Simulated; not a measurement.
# Zn13Fe, PBE: a self-consistent calculation at fixed positions

Program: an electronic-structure code (development build), plane waves with its own PAW datasets. The cell matches entry 2010723 of the Crystallography Open Database, at 1.048 times its volume per atom.

## Input

Lengths are in Å, energies in eV and positions fractional. Keys for the starting density, mixing and convergence are left out.

```yaml
crystal:
  lattice:
    - [3.689513, 3.859168, 4.097504]
    - [3.689513, -3.859168, 4.097504]
    - [3.113553, 0.0, -4.097504]
  atoms:
    - { symbol: Zn, position: [0.0, 0.0, 0.0] }
    - { symbol: Fe, position: [0.0, 0.0, 0.5] }
    - { symbol: Zn, position: [0.61406, 0.61406, 0.93392] }
    - { symbol: Zn, position: [0.38594, 0.38594, 0.06608] }
    - { symbol: Zn, position: [0.22002, 0.22002, 0.37074] }
    - { symbol: Zn, position: [0.77998, 0.77998, 0.62926] }
    - { symbol: Zn, position: [0.37112, 0.78158, 0.3187] }
    - { symbol: Zn, position: [0.21842, 0.62888, 0.6813] }
    - { symbol: Zn, position: [0.62888, 0.21842, 0.6813] }
    - { symbol: Zn, position: [0.78158, 0.37112, 0.3187] }
    - { symbol: Zn, position: [0.3544, 0.9965, 0.8023] }
    - { symbol: Zn, position: [0.0035, 0.6456, 0.1977] }
    - { symbol: Zn, position: [0.6456, 0.0035, 0.1977] }
    - { symbol: Zn, position: [0.9965, 0.3544, 0.8023] }
kpoints:
  mp_grid: { grid: [3, 3, 4], shift: [0.5, 0.5, 0.5] }
magnetization:
  spin_polarized: false
scf:
  occupations: { method: fermi_dirac }
  lower_state_search: "off"
hamiltonian:
  pseudopotentials: { kind: paw }
  xc: pbe
basis:
  ecutwfc: 420
```

## Result

- Free energy: -47628.1780 eV per cell, -3402.0127 eV per atom (its zero depends on the PAW datasets)
- Energy extrapolated to zero smearing: -47628.1015 eV per cell
- Valence electrons: 172
- k-points at the start of the run: 12
- Spin: not polarised

Electrons near each atom are the smooth valence density's integral over a sphere (radii in Å: Zn 1.40, Fe 1.40). The spheres may overlap, only waves up to 11 Å⁻¹ are summed, and the values aren't ionic charges.

| Atom | Electrons |
|---|---|
| Zn 1 | 11.34 |
| Fe 2 | 15.78 |
| Zn 3 | 11.31 |
| Zn 4 | 11.31 |
| Zn 5 | 11.23 |
| Zn 6 | 11.23 |
| Zn 7 | 11.21 |
| Zn 8 | 11.21 |
| Zn 9 | 11.21 |
| Zn 10 | 11.21 |
| Zn 11 | 11.28 |
| Zn 12 | 11.28 |
| Zn 13 | 11.28 |
| Zn 14 | 11.28 |

Long-wave Fourier components of the smooth valence density, as its integral over the cell times exp(-iG·r), in electrons:

| h k l | d, Å | Re | Im |
|---|---|---|---|
| 0 1 0 | 6.286 | 11.1 | 0.00 |
| 1 0 0 | 6.286 | 11.1 | 0.00 |
| 1 1 0 | 5.417 | 7.40 | 0.00 |
| 0 0 1 | 5.056 | -3.00 | 0.00 |
| 0 1 -1 | 4.166 | -12.8 | 0.00 |
| 1 0 -1 | 4.166 | -12.8 | 0.00 |
| 1 1 -1 | 4.098 | -8.77 | 0.00 |
| 1 -1 0 | 3.859 | 4.55 | 0.00 |
| 0 1 1 | 3.746 | -12.9 | 0.00 |
| 1 0 1 | 3.746 | -12.9 | 0.00 |
| 1 1 1 | 3.393 | -2.00 | 0.00 |
| 1 2 0 | 3.271 | 4.81 | 0.00 |
| 2 1 0 | 3.271 | 4.81 | 0.00 |
| 0 2 0 | 3.143 | 2.82 | 0.00 |

This state isn't known to be the ground state.
